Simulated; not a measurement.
# W3Pt3Na3, PBE: a self-consistent calculation at fixed positions

Program: an electronic-structure code (development build), plane waves with its own PAW datasets. The cell is a known structure type with other elements put in, at an estimated volume. It was generated, and needn't be a real material.

## Input

Lengths are in Å, energies in eV and positions fractional. Keys for the starting density, mixing and convergence are left out.

```yaml
crystal:
  lattice:
    - [3.496918, 6.056838, 0.0]
    - [-3.496918, 6.056838, 0.0]
    - [0.0, 0.0, 4.118788]
  atoms:
    - { symbol: W, position: [0.58525, 0.41475, 0.5] }
    - { symbol: W, position: [0.41475, 0.0, 0.5] }
    - { symbol: W, position: [0.0, 0.58525, 0.5] }
    - { symbol: Pt, position: [0.33333, 0.33334, 0.0] }
    - { symbol: Pt, position: [0.66667, 0.66666, 0.0] }
    - { symbol: Na, position: [0.238, 0.762, 0.0] }
    - { symbol: Na, position: [0.762, 0.0, 0.0] }
    - { symbol: Na, position: [0.0, 0.238, 0.0] }
    - { symbol: Pt, position: [0.0, 0.0, 0.5] }
kpoints:
  mp_grid: { grid: [3, 3, 5], shift: [0.0, 0.0, 0.5] }
magnetization:
  spin_polarized: false
scf:
  occupations: { method: fermi_dirac }
  lower_state_search: "off"
hamiltonian:
  pseudopotentials: { kind: paw }
  xc: pbe
basis:
  ecutwfc: 420
```

## Result

- Free energy: -73173.8808 eV per cell, -8130.4312 eV per atom (its zero depends on the PAW datasets)
- Energy extrapolated to zero smearing: -73173.6704 eV per cell
- Valence electrons: 123
- k-points at the start of the run: 9
- Spin: not polarised

Electrons near each atom are the smooth valence density's integral over a sphere (radii in Å: W 1.40, Pt 1.40, Na 1.40). The spheres may overlap, only waves up to 11 Å⁻¹ are summed, and the values aren't ionic charges.

| Atom | Electrons |
|---|---|
| W 1 | 11.86 |
| W 2 | 11.86 |
| W 3 | 11.86 |
| Pt 4 | 16.87 |
| Pt 5 | 16.87 |
| Na 6 | 8.71 |
| Na 7 | 8.71 |
| Na 8 | 8.71 |
| Pt 9 | 16.96 |

Long-wave Fourier components of the smooth valence density, as its integral over the cell times exp(-iG·r), in electrons:

| h k l | d, Å | Re | Im |
|---|---|---|---|
| 0 1 0 | 6.057 | 0.99 | 0.00 |
| 1 0 0 | 6.057 | 0.99 | 0.00 |
| 1 1 0 | 6.057 | 0.99 | 0.00 |
| 0 0 1 | 4.119 | 7.09 | 0.00 |
| 1 2 0 | 3.497 | 20.5 | -2.88 |
| 2 1 0 | 3.497 | 20.5 | 2.88 |
| 1 -1 0 | 3.497 | 20.5 | -2.88 |
| 0 1 1 | 3.406 | -10.2 | 0.00 |
| 0 1 -1 | 3.406 | -10.2 | 0.00 |
| 1 0 1 | 3.406 | -10.2 | 0.00 |
| 1 0 -1 | 3.406 | -10.2 | 0.00 |
| 1 1 1 | 3.406 | -10.2 | 0.00 |
| 1 1 -1 | 3.406 | -10.2 | 0.00 |
| 0 2 0 | 3.028 | 7.68 | 0.00 |

This state isn't known to be the ground state.
